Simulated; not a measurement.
# PbAu, r2SCAN: a self-consistent calculation at fixed positions

Program: an electronic-structure code (development build), plane waves with its own PAW datasets. The cell is a known structure type with other elements put in, at an estimated volume, with no exact symmetry. It was generated, and needn't be a real material.

## Input

Lengths are in Å, energies in eV and positions fractional. Keys for the starting density, mixing and convergence are left out.

```yaml
crystal:
  lattice:
    - [3.60995901, 0.05885219, -0.00690935]
    - [0.05885219, 3.90695082, 0.00057503]
    - [-0.00690935, 0.00057503, 3.82560944]
  atoms:
    - { symbol: Pb, position: [0.027146, 0.047115, 0.020544] }
    - { symbol: Au, position: [0.488062, 0.592395, 0.490627] }
kpoints:
  mp_grid: { grid: [5, 5, 5], shift: [0.0, 0.5, 0.0] }
magnetization:
  spin_polarized: false
scf:
  occupations: { method: gaussian, width: 0.0388 }
  lower_state_search: "off"
hamiltonian:
  pseudopotentials: { kind: paw }
  xc: r2scan
basis:
  ecutwfc: 500
```

## Result

- Free energy: -25084.2451 eV per cell, -12542.1225 eV per atom (its zero depends on the PAW datasets)
- Energy extrapolated to zero smearing: -25084.2447 eV per cell
- Valence electrons: 33
- k-points at the start of the run: 63
- Spin: not polarised

Electrons near each atom are the smooth valence density's integral over a sphere (radii in Å: Pb 1.40, Au 1.40). The spheres may overlap, only waves up to 11 Å⁻¹ are summed, and the values aren't ionic charges.

| Atom | Electrons |
|---|---|
| Pb 1 | 11.88 |
| Au 2 | 17.74 |

Long-wave Fourier components of the smooth valence density, as its integral over the cell times exp(-iG·r), in electrons:

| h k l | d, Å | Re | Im |
|---|---|---|---|
| 0 1 0 | 3.905 | -2.95 | 5.07 |
| 0 0 1 | 3.826 | -4.86 | -2.02 |
| 1 0 0 | 3.609 | -4.81 | -2.52 |
| 0 1 1 | 2.733 | 15.4 | -8.14 |
| 0 1 -1 | 2.732 | 15.2 | -7.56 |
| 1 1 0 | 2.693 | 15.2 | -8.10 |
| 1 0 -1 | 2.630 | 16.7 | -0.09 |
| 1 0 1 | 2.620 | 16.3 | -0.48 |
| 1 -1 0 | 2.610 | 14.4 | 7.07 |
| 1 1 -1 | 2.205 | -2.17 | 2.72 |
| 1 1 1 | 2.199 | -3.22 | 0.71 |
| 1 -1 -1 | 2.159 | -1.86 | -3.24 |
| 1 -1 1 | 2.153 | -1.13 | -5.21 |
| 0 2 0 | 1.953 | 6.09 | -8.52 |

This state isn't known to be the ground state.
